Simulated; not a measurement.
# H12B4, a composed functional: a self-consistent calculation at fixed positions

Program: an electronic-structure code (development build), plane waves with its own PAW datasets. The cell is strained, with displaced atoms. It was generated, and needn't be a real material.

## Input

Lengths are in Å, energies in eV and positions fractional. Keys for the starting density, mixing and convergence are left out.

```yaml
crystal:
  lattice:
    - [4.382464, 0.002742, 3.6e-05]
    - [0.004048, 6.469365, -0.002328]
    - [-1.523444, -0.002939, 5.515067]
  atoms:
    - { symbol: H, position: [0.191532, 0.504012, 0.805028] }
    - { symbol: H, position: [0.296526, 0.017353, 0.700901] }
    - { symbol: H, position: [0.78168, 0.483077, 0.189926] }
    - { symbol: H, position: [0.721502, 0.992285, 0.310935] }
    - { symbol: H, position: [0.123299, 0.37043, 0.483198] }
    - { symbol: H, position: [0.392655, 0.867128, 0.000974] }
    - { symbol: H, position: [0.876681, 0.615048, 0.514546] }
    - { symbol: H, position: [0.608598, 0.121636, 0.994227] }
    - { symbol: H, position: [0.794303, 0.362645, 0.688734] }
    - { symbol: H, position: [0.697282, 0.850498, 0.83028] }
    - { symbol: H, position: [0.224327, 0.640708, 0.338125] }
    - { symbol: H, position: [0.27426, 0.14406, 0.150318] }
    - { symbol: B, position: [0.994774, 0.46569, 0.645138] }
    - { symbol: B, position: [0.504828, 0.950393, 0.849588] }
    - { symbol: B, position: [0.011683, 0.536831, 0.352579] }
    - { symbol: B, position: [0.511276, 0.047858, 0.150168] }
kpoints:
  mp_grid: { grid: [4, 3, 3], shift: [0.0, 0.0, 0.5] }
magnetization:
  spin_polarized: false
scf:
  occupations: { method: fermi_dirac }
  lower_state_search: "off"
hamiltonian:
  pseudopotentials: { kind: paw }
  xc:
    exchange: { pbe: { weight: 1.0, kappa: 0.61, mu: 0.1064 } }
    correlation: pbe
basis:
  ecutwfc: 420
```

## Result

- Free energy: -788.2237 eV per cell, -49.2640 eV per atom (its zero depends on the PAW datasets)
- Energy extrapolated to zero smearing: -788.2237 eV per cell
- Valence electrons: 24
- k-points at the start of the run: 19
- Spin: not polarised

Electrons near each atom are the smooth valence density's integral over a sphere (radii in Å: H 0.66, B 1.15). The spheres may overlap, only waves up to 11 Å⁻¹ are summed, and the values aren't ionic charges.

| Atom | Electrons |
|---|---|
| H 1 | 0.85 |
| H 2 | 0.80 |
| H 3 | 0.75 |
| H 4 | 0.79 |
| H 5 | 0.75 |
| H 6 | 0.77 |
| H 7 | 0.81 |
| H 8 | 0.83 |
| H 9 | 0.78 |
| H 10 | 0.86 |
| H 11 | 0.79 |
| H 12 | 0.76 |
| B 13 | 3.68 |
| B 14 | 3.67 |
| B 15 | 3.50 |
| B 16 | 3.50 |

Long-wave Fourier components of the smooth valence density, as its integral over the cell times exp(-iG·r), in electrons:

| h k l | d, Å | Re | Im |
|---|---|---|---|
| 0 1 0 | 6.469 | -0.21 | -0.05 |
| 0 0 1 | 5.515 | 0.10 | 0.20 |
| 1 0 0 | 4.224 | -0.07 | 0.12 |
| 0 1 -1 | 4.199 | 6.96 | -0.03 |
| 0 1 1 | 4.196 | 6.32 | -0.08 |
| 1 0 -1 | 3.891 | -6.71 | 0.19 |
| 1 1 0 | 3.539 | -9.40 | -0.04 |
| 1 -1 0 | 3.535 | -9.35 | 0.40 |
| 1 1 -1 | 3.336 | -2.04 | 0.32 |
| 1 -1 -1 | 3.332 | 1.35 | 0.17 |
| 0 2 0 | 3.235 | 7.82 | 0.04 |
| 1 0 1 | 2.991 | -5.03 | 0.07 |
| 0 2 -1 | 2.791 | 3.53 | 0.05 |
| 0 2 1 | 2.789 | -4.18 | 0.15 |

This state isn't known to be the ground state.
